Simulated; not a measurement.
# Br2Pb, PBE with spin-orbit coupling: a self-consistent calculation at fixed positions

Program: an electronic-structure code (development build), plane waves with its own PAW datasets. The cell is a known structure type with other elements put in, at an estimated volume. It was generated, and needn't be a real material.

## Input

Lengths are in Å, energies in eV and positions fractional. Keys for the starting density, mixing and convergence are left out.

```yaml
crystal:
  lattice:
    - [0.0, 3.686773, 3.686773]
    - [3.686773, 0.0, 3.686773]
    - [3.686773, 3.686773, 0.0]
  atoms:
    - { symbol: Br, position: [0.25, 0.25, 0.25] }
    - { symbol: Br, position: [0.75, 0.75, 0.75] }
    - { symbol: Pb, position: [0.0, 0.0, 0.0] }
kpoints:
  mp_grid: { grid: [4, 4, 4], shift: [0.0, 0.0, 0.0] }
magnetization:
  noncollinear: true
  spin_orbit: true
scf:
  occupations: { method: fermi_dirac }
hamiltonian:
  pseudopotentials: { kind: paw_fr }
  xc: pbe
basis:
  ecutwfc: 420
```

## Result

- Free energy: -17514.5866 eV per cell, -5838.1955 eV per atom (its zero depends on the PAW datasets)
- Energy extrapolated to zero smearing: -17514.5866 eV per cell
- Valence electrons: 28
- k-points at the start of the run: 8
- Spin: spinor wavefunctions, with every site's spin moment under 0.01 μB

Electrons near each atom are the smooth valence density's integral over a sphere (radii in Å: Br 1.40, Pb 1.40). The spheres may overlap, only waves up to 11 Å⁻¹ are summed, and the values aren't ionic charges.

| Atom | Electrons |
|---|---|
| Br 1 | 6.04 |
| Br 2 | 6.04 |
| Pb 3 | 11.75 |

Long-wave Fourier components of the smooth valence density, as the integral over the cell of the density times exp(-iG·r), in electrons:

| h k l | d, Å | Re | Im |
|---|---|---|---|
| 0 0 1 | 4.257 | 9.76 | 0.00 |
| 0 1 0 | 4.257 | 9.76 | 0.00 |
| 1 0 0 | 4.257 | 9.76 | 0.00 |
| 1 1 1 | 4.257 | 9.76 | 0.00 |
| 0 1 1 | 3.687 | 1.00 | 0.00 |
| 1 0 1 | 3.687 | 1.00 | 0.00 |
| 1 1 0 | 3.687 | 1.00 | 0.00 |
| 0 1 -1 | 2.607 | 10.6 | 0.00 |
| 1 0 -1 | 2.607 | 10.6 | 0.00 |
| 1 1 2 | 2.607 | 10.6 | 0.00 |
| 1 2 1 | 2.607 | 10.6 | 0.00 |
| 1 -1 0 | 2.607 | 10.6 | 0.00 |
| 2 1 1 | 2.607 | 10.6 | 0.00 |
| 0 1 2 | 2.223 | 5.11 | 0.00 |

This state isn't known to be the ground state.
